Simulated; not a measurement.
# Rb4Cu4O4, a composed functional +U: a self-consistent calculation at fixed positions

Program: an electronic-structure code (development build), plane waves with its own PAW datasets. The cell matches entry 1527532 of the Crystallography Open Database, at 0.974 times its volume per atom.

## Input

Lengths are in Å, energies in eV and positions fractional. Keys for the starting density, mixing and convergence are left out.

```yaml
crystal:
  lattice:
    - [0.0, 0.0, 5.758268]
    - [4.737439, -4.737439, 2.879134]
    - [4.737439, 4.737439, -2.879134]
  atoms:
    - { symbol: Rb, position: [0.25, 0.18, 0.18] }
    - { symbol: Rb, position: [0.57, 0.18, 0.82] }
    - { symbol: Rb, position: [0.25, 0.82, 0.82] }
    - { symbol: Rb, position: [0.93, 0.82, 0.18] }
    - { symbol: Cu, position: [0.897, 0.203, 0.497] }
    - { symbol: Cu, position: [0.9, 0.497, 0.797] }
    - { symbol: Cu, position: [0.603, 0.797, 0.503] }
    - { symbol: Cu, position: [0.6, 0.503, 0.203] }
    - { symbol: O, position: [0.75, 0.18, 0.18] }
    - { symbol: O, position: [0.07, 0.18, 0.82] }
    - { symbol: O, position: [0.75, 0.82, 0.82] }
    - { symbol: O, position: [0.43, 0.82, 0.18] }
kpoints:
  mp_grid: { grid: [4, 3, 3], shift: [0.0, 0.0, 0.0] }
magnetization:
  spin_polarized: false
scf:
  occupations: { method: fermi_dirac }
  lower_state_search: "off"
hamiltonian:
  pseudopotentials: { kind: paw }
  xc: { exchange: { b88: 0.33, slater: 0.67 }, correlation: pbesol }
  hubbard:
    projectors: all-electron-ortho-atomic
    sites: [{ species: Cu, l: d, u_eff: 4.41 }]
basis:
  ecutwfc: 420
```

## Result

- Free energy: -41220.2685 eV per cell, -3435.0224 eV per atom (its zero depends on the PAW datasets)
- Energy extrapolated to zero smearing: -41220.2684 eV per cell
- Valence electrons: 136
- k-points at the start of the run: 19
- Spin: not polarised

Electrons near each atom are the smooth valence density's integral over a sphere (radii in Å: Rb 1.40, Cu 1.40, O 0.95). The spheres may overlap, only waves up to 11 Å⁻¹ are summed, and the values aren't ionic charges.

| Atom | Electrons |
|---|---|
| Rb 1 | 7.58 |
| Rb 2 | 7.58 |
| Rb 3 | 7.58 |
| Rb 4 | 7.58 |
| Cu 5 | 18.25 |
| Cu 6 | 18.25 |
| Cu 7 | 18.25 |
| Cu 8 | 18.25 |
| O 9 | 5.49 |
| O 10 | 5.49 |
| O 11 | 5.49 |
| O 12 | 5.49 |

Eigenvalues of the Hubbard occupation matrices (for one spin):

- Cu 5 3d: 0.93 1.00 1.00 1.00 1.00
- Cu 6 3d: 0.93 1.00 1.00 1.00 1.00
- Cu 7 3d: 0.93 1.00 1.00 1.00 1.00
- Cu 8 3d: 0.93 1.00 1.00 1.00 1.00

Long-wave Fourier components of the smooth valence density, as the integral over the cell of the density times exp(-iG·r), in electrons:

| h k l | d, Å | Re | Im |
|---|---|---|---|
| 0 0 1 | 6.700 | -2.61 | 0.00 |
| 0 1 0 | 6.700 | -2.60 | 0.00 |
| 1 0 0 | 4.921 | 0.00 | 39.5 |
| 1 0 -1 | 4.921 | 0.00 | -39.5 |
| 1 1 0 | 4.921 | 0.00 | -39.5 |
| 1 1 -1 | 4.921 | 0.00 | 39.5 |
| 0 1 1 | 4.737 | -11.1 | 0.00 |
| 0 1 -1 | 4.737 | -11.1 | 0.00 |
| 1 0 1 | 3.413 | 0.00 | 9.92 |
| 1 0 -2 | 3.413 | 0.00 | -11.1 |
| 1 1 1 | 3.413 | 0.00 | -11.1 |
| 1 1 -2 | 3.413 | 0.00 | 9.92 |
| 1 2 0 | 3.413 | 0.00 | -9.92 |
| 1 2 -1 | 3.413 | 0.00 | 11.1 |

This state isn't known to be the ground state.
